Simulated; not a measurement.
# RhTm, r2SCAN: a self-consistent calculation at fixed positions

Program: an electronic-structure code (development build), plane waves with its own PAW datasets. The cell matches entry 2310185 of the Crystallography Open Database, at 1.010 times its volume per atom.

## Input

Lengths are in Å, energies in eV and positions fractional. Keys for the starting density, mixing and convergence are left out.

```yaml
crystal:
  lattice:
    - [3.36908802, 0.0, 0.0]
    - [0.0, 3.36908802, 0.0]
    - [0.0, 0.0, 3.36908802]
  atoms:
    - { symbol: Rh, position: [0.0, 0.0, 0.0], spin: 1.0 }
    - { symbol: Tm, position: [0.5, 0.5, 0.5], spin: -2.0 }
kpoints:
  mp_grid: { grid: [5, 5, 5], shift: [0.0, 0.0, 0.0] }
magnetization:
  spin_polarized: true
scf:
  occupations: { method: fermi_dirac }
hamiltonian:
  pseudopotentials: { kind: paw }
  xc: r2scan
basis:
  ecutwfc: 500
```

## Result

- Free energy: -19339.9358 eV per cell, -9669.9679 eV per atom (its zero depends on the PAW datasets)
- Energy extrapolated to zero smearing: -19339.9069 eV per cell
- Valence electrons: 40
- k-points at the start of the run: 63 (the crystal's symmetry wasn't imposed)
- Spin: collinear
- Total spin moment of the cell: about -1.9 μB

Electrons near each atom are the smooth valence density's integral over a sphere (radii in Å: Rh 1.40, Tm 1.40). The spheres may overlap, only waves up to 11 Å⁻¹ are summed, and the values aren't ionic charges. The spin moments are the program's own, from other spheres that don't overlap.

| Atom | Electrons | Spin moment, μB |
|---|---|---|
| Rh 1 | 16.31 | -0.04 |
| Tm 2 | 20.87 | -1.81 |

Long-wave Fourier components of the smooth valence density, as its integral over the cell times exp(-iG·r), in electrons:

| h k l | d, Å | Re | Im |
|---|---|---|---|
| 0 0 1 | 3.369 | -4.89 | 0.00 |
| 0 1 0 | 3.369 | -4.89 | 0.00 |
| 1 0 0 | 3.369 | -4.88 | 0.00 |
| 0 1 1 | 2.382 | 21.8 | 0.00 |
| 0 1 -1 | 2.382 | 21.8 | 0.00 |
| 1 0 1 | 2.382 | 21.8 | 0.00 |
| 1 0 -1 | 2.382 | 21.8 | 0.00 |
| 1 1 0 | 2.382 | 21.8 | 0.00 |
| 1 -1 0 | 2.382 | 21.8 | 0.00 |
| 1 1 1 | 1.945 | -4.89 | 0.00 |
| 1 1 -1 | 1.945 | -4.90 | 0.00 |
| 1 -1 1 | 1.945 | -4.90 | 0.00 |
| 1 -1 -1 | 1.945 | -4.89 | 0.00 |
| 0 0 2 | 1.685 | 14.3 | 0.00 |

This state isn't known to be the ground state. An open f shell has many self-consistent states, and a run often ends in a higher one.
